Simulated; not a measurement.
# Ge4Tm2Co4, r2SCAN +U: a self-consistent calculation at fixed positions

Program: an electronic-structure code (development build), plane waves with its own PAW datasets. The cell is a known structure type with other elements put in, at an estimated volume. It was generated, and needn't be a real material.

## Input

Lengths are in Å, energies in eV and positions fractional. Keys for the starting density, mixing and convergence are left out.

```yaml
crystal:
  lattice:
    - [3.85994017, 3.85994017, 0.0]
    - [5.78990976, 1.92996959, -5.11620564]
    - [1.92996959, 5.78990976, -5.11620564]
  atoms:
    - { symbol: Ge, position: [0.25, 0.125, 0.125] }
    - { symbol: Ge, position: [0.75, 0.625, 0.625] }
    - { symbol: Ge, position: [0.25, 0.375, 0.375] }
    - { symbol: Ge, position: [0.75, 0.875, 0.875] }
    - { symbol: Tm, position: [0.0, 0.0, 0.0], spin: 2.0 }
    - { symbol: Tm, position: [0.5, 0.5, 0.5], spin: -2.0 }
    - { symbol: Co, position: [0.25, 0.0, 0.5], spin: 3.0 }
    - { symbol: Co, position: [0.75, 0.5, 0.0], spin: -3.0 }
    - { symbol: Co, position: [0.25, 0.5, 0.0], spin: 3.0 }
    - { symbol: Co, position: [0.75, 0.0, 0.5], spin: -3.0 }
kpoints:
  mp_grid: { grid: [5, 4, 4], shift: [0.0, 0.5, 0.5] }
magnetization:
  spin_polarized: true
scf:
  occupations: { method: fermi_dirac }
hamiltonian:
  pseudopotentials: { kind: paw }
  xc: r2scan
  hubbard:
    projectors: all-electron-ortho-atomic
    sites:
      - { species: Co, l: d, u_eff: 3.14 }
      - { species: Tm, l: f, u_eff: 7.36 }
basis:
  ecutwfc: 500
```

## Result

- Free energy: -63580.6777 eV per cell, -6358.0678 eV per atom (its zero depends on the PAW datasets)
- Energy extrapolated to zero smearing: -63580.6344 eV per cell
- Valence electrons: 170
- k-points at the start of the run: 26
- Spin: collinear
- Total spin moment of the cell: about 0.0 μB

Electrons near each atom are the smooth valence density's integral over a sphere (radii in Å: Ge 1.40, Tm 1.40, Co 1.39). The spheres may overlap, only waves up to 11 Å⁻¹ are summed, and the values aren't ionic charges. The spin moments are the program's own, from other spheres that don't overlap.

| Atom | Electrons | Spin moment, μB |
|---|---|---|
| Ge 1 | 13.55 | 0.00 |
| Ge 2 | 13.55 | 0.00 |
| Ge 3 | 13.55 | 0.00 |
| Ge 4 | 13.55 | 0.00 |
| Tm 5 | 20.72 | 2.03 |
| Tm 6 | 20.72 | -2.03 |
| Co 7 | 16.99 | 1.65 |
| Co 8 | 16.99 | -1.65 |
| Co 9 | 16.99 | 1.65 |
| Co 10 | 16.99 | -1.65 |

Long-wave Fourier components of the smooth valence density, as its integral over the cell times exp(-iG·r), in electrons:

| h k l | d, Å | Re | Im |
|---|---|---|---|
| 0 1 1 | 5.116 | -21.7 | 0.00 |
| 1 1 2 | 3.611 | 4.06 | 0.00 |
| 1 0 1 | 3.611 | 4.06 | 0.00 |
| 1 1 0 | 3.611 | 4.06 | 0.00 |
| 1 2 1 | 3.611 | 4.06 | 0.00 |
| 0 1 -1 | 2.729 | 17.9 | 0.00 |
| 2 2 2 | 2.729 | 17.8 | 0.00 |
| 0 2 2 | 2.558 | 38.6 | 0.00 |
| 1 2 3 | 2.556 | 52.8 | 0.00 |
| 1 -1 0 | 2.556 | 52.8 | 0.00 |
| 1 0 -1 | 2.556 | 52.8 | 0.00 |
| 1 3 2 | 2.556 | 52.8 | 0.00 |
| 2 1 1 | 2.408 | 71.0 | 0.00 |
| 2 3 3 | 2.408 | 71.0 | 0.00 |

This state isn't known to be the ground state. An open f shell has many self-consistent states, and a run often ends in a higher one.
